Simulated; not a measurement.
# Si4Nb2Tl2Hg2, r2SCAN: a self-consistent calculation at fixed positions

Program: an electronic-structure code (development build), plane waves with its own PAW datasets. The cell is a stack of two films. It was generated, and needn't be a real material.

## Input

Lengths are in Å, energies in eV and positions fractional. Keys for the starting density, mixing and convergence are left out.

```yaml
crystal:
  lattice:
    - [3.67413, -0.034809, -0.002567]
    - [-0.036034, 3.833755, 0.004816]
    - [-0.010096, 0.018294, 14.51101]
  atoms:
    - { symbol: Si, position: [0.028446, 0.675073, 0.021754] }
    - { symbol: Si, position: [0.592658, 0.751226, 0.262796] }
    - { symbol: Si, position: [0.089756, 0.644696, 0.19139] }
    - { symbol: Si, position: [0.527492, 0.64995, 0.414949] }
    - { symbol: Nb, position: [0.559862, 0.16872, 0.101743] }
    - { symbol: Nb, position: [0.005314, 0.228407, 0.33813] }
    - { symbol: Tl, position: [0.67859, 0.160914, 0.652812] }
    - { symbol: Tl, position: [0.73418, 0.123214, 0.899141] }
    - { symbol: Hg, position: [0.190908, 0.66395, 0.529497] }
    - { symbol: Hg, position: [0.152716, 0.672577, 0.76471] }
kpoints:
  mp_grid: { grid: [5, 5, 2], shift: [0.5, 0.5, 0.0] }
magnetization:
  spin_polarized: false
scf:
  occupations: { method: fermi_dirac }
  lower_state_search: "off"
hamiltonian:
  pseudopotentials: { kind: paw }
  xc: r2scan
basis:
  ecutwfc: 500
```

## Result

- Free energy: -62252.1415 eV per cell, -6225.2142 eV per atom (its zero depends on the PAW datasets)
- Energy extrapolated to zero smearing: -62252.0460 eV per cell
- Valence electrons: 108
- k-points at the start of the run: 26
- Spin: not polarised

Electrons near each atom are the smooth valence density's integral over a sphere (radii in Å: Si 1.40, Nb 1.40, Tl 1.40, Hg 1.40). The spheres may overlap, only waves up to 11 Å⁻¹ are summed, and the values aren't ionic charges.

| Atom | Electrons |
|---|---|
| Si 1 | 3.27 |
| Si 2 | 4.11 |
| Si 3 | 3.93 |
| Si 4 | 4.12 |
| Nb 5 | 11.12 |
| Nb 6 | 11.26 |
| Tl 7 | 11.30 |
| Tl 8 | 11.33 |
| Hg 9 | 18.89 |
| Hg 10 | 18.60 |

Long-wave Fourier components of the smooth valence density, as its integral over the cell times exp(-iG·r), in electrons:

| h k l | d, Å | Re | Im |
|---|---|---|---|
| 0 0 1 | 14.511 | -9.44 | 12.9 |
| 0 0 2 | 7.255 | -4.16 | -3.47 |
| 0 0 3 | 4.837 | -4.88 | -5.30 |
| 0 1 0 | 3.833 | -1.59 | 3.02 |
| 0 1 1 | 3.708 | -1.67 | -15.1 |
| 0 1 -1 | 3.704 | 24.5 | -9.83 |
| 1 0 0 | 3.674 | 9.61 | -6.64 |
| 0 0 4 | 3.628 | 1.58 | -14.2 |
| 1 0 -1 | 3.562 | -14.5 | 11.8 |
| 1 0 1 | 3.560 | -4.53 | 19.7 |
| 0 1 2 | 3.393 | 1.55 | 0.67 |
| 0 1 -2 | 3.386 | -1.05 | 0.48 |
| 1 0 -2 | 3.279 | -5.19 | -13.1 |
| 1 0 2 | 3.276 | -8.00 | 12.3 |

This state isn't known to be the ground state.
